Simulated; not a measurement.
# Ti2Ga2Co4, PBE: a self-consistent calculation at fixed positions

Program: an electronic-structure code (development build), plane waves with its own PAW datasets. The cell is strained, with displaced atoms. It was generated, and needn't be a real material.

## Input

Lengths are in Å, energies in eV and positions fractional. Keys for the starting density, mixing and convergence are left out.

```yaml
crystal:
  lattice:
    - [-3.059535, 5.796038, 2.878318]
    - [2.876231, -0.04839, 2.791795]
    - [2.932181, 2.886511, -0.104339]
  atoms:
    - { symbol: Ti, position: [0.240521, 0.739492, 0.518316] }
    - { symbol: Ti, position: [0.74848, 0.264308, 0.489602] }
    - { symbol: Ga, position: [0.009892, 0.001264, 0.007237] }
    - { symbol: Ga, position: [0.495217, 0.472133, 0.033202] }
    - { symbol: Co, position: [0.135409, 0.378356, 0.249337] }
    - { symbol: Co, position: [0.62619, 0.875977, 0.249982] }
    - { symbol: Co, position: [0.375682, 0.099585, 0.762669] }
    - { symbol: Co, position: [0.871989, 0.6378, 0.748913] }
kpoints:
  mp_grid: { grid: [3, 5, 5], shift: [0.5, 0.5, 0.5] }
magnetization:
  spin_polarized: false
scf:
  occupations: { method: fermi_dirac }
  lower_state_search: "off"
hamiltonian:
  pseudopotentials: { kind: paw }
  xc: pbe
basis:
  ecutwfc: 420
```

## Result

- Free energy: -33073.8048 eV per cell, -4134.2256 eV per atom (its zero depends on the PAW datasets)
- Energy extrapolated to zero smearing: -33073.6885 eV per cell
- Valence electrons: 118
- k-points at the start of the run: 38
- Spin: not polarised

Electrons near each atom are the smooth valence density's integral over a sphere (radii in Å: Ti 1.40, Ga 1.40, Co 1.39). The spheres may overlap, only waves up to 11 Å⁻¹ are summed, and the values aren't ionic charges.

| Atom | Electrons |
|---|---|
| Ti 1 | 11.35 |
| Ti 2 | 11.30 |
| Ga 3 | 12.58 |
| Ga 4 | 12.59 |
| Co 5 | 17.07 |
| Co 6 | 16.96 |
| Co 7 | 17.02 |
| Co 8 | 16.98 |

Long-wave Fourier components of the smooth valence density, as the integral over the cell of the density times exp(-iG·r), in electrons:

| h k l | d, Å | Re | Im |
|---|---|---|---|
| 1 0 0 | 6.801 | -0.43 | -1.46 |
| 1 0 1 | 3.527 | -0.42 | 0.22 |
| 0 1 1 | 3.472 | -1.59 | 1.38 |
| 0 1 0 | 3.443 | 0.95 | 0.76 |
| 0 0 1 | 3.422 | 4.26 | -2.11 |
| 2 0 0 | 3.401 | 0.98 | -1.64 |
| 1 -1 0 | 3.335 | 3.09 | -2.43 |
| 1 1 1 | 3.261 | 4.94 | -1.09 |
| 1 -1 -1 | 2.947 | -17.6 | 2.07 |
| 2 0 1 | 2.904 | -17.7 | 0.09 |
| 1 1 0 | 2.862 | -17.6 | 1.60 |
| 1 0 -1 | 2.736 | -1.31 | -3.39 |
| 2 -1 0 | 2.685 | 3.64 | 1.48 |
| 2 1 1 | 2.596 | -0.53 | -3.75 |

This state isn't known to be the ground state. Spin polarisation was switched off, and a magnetic state may lie much lower.
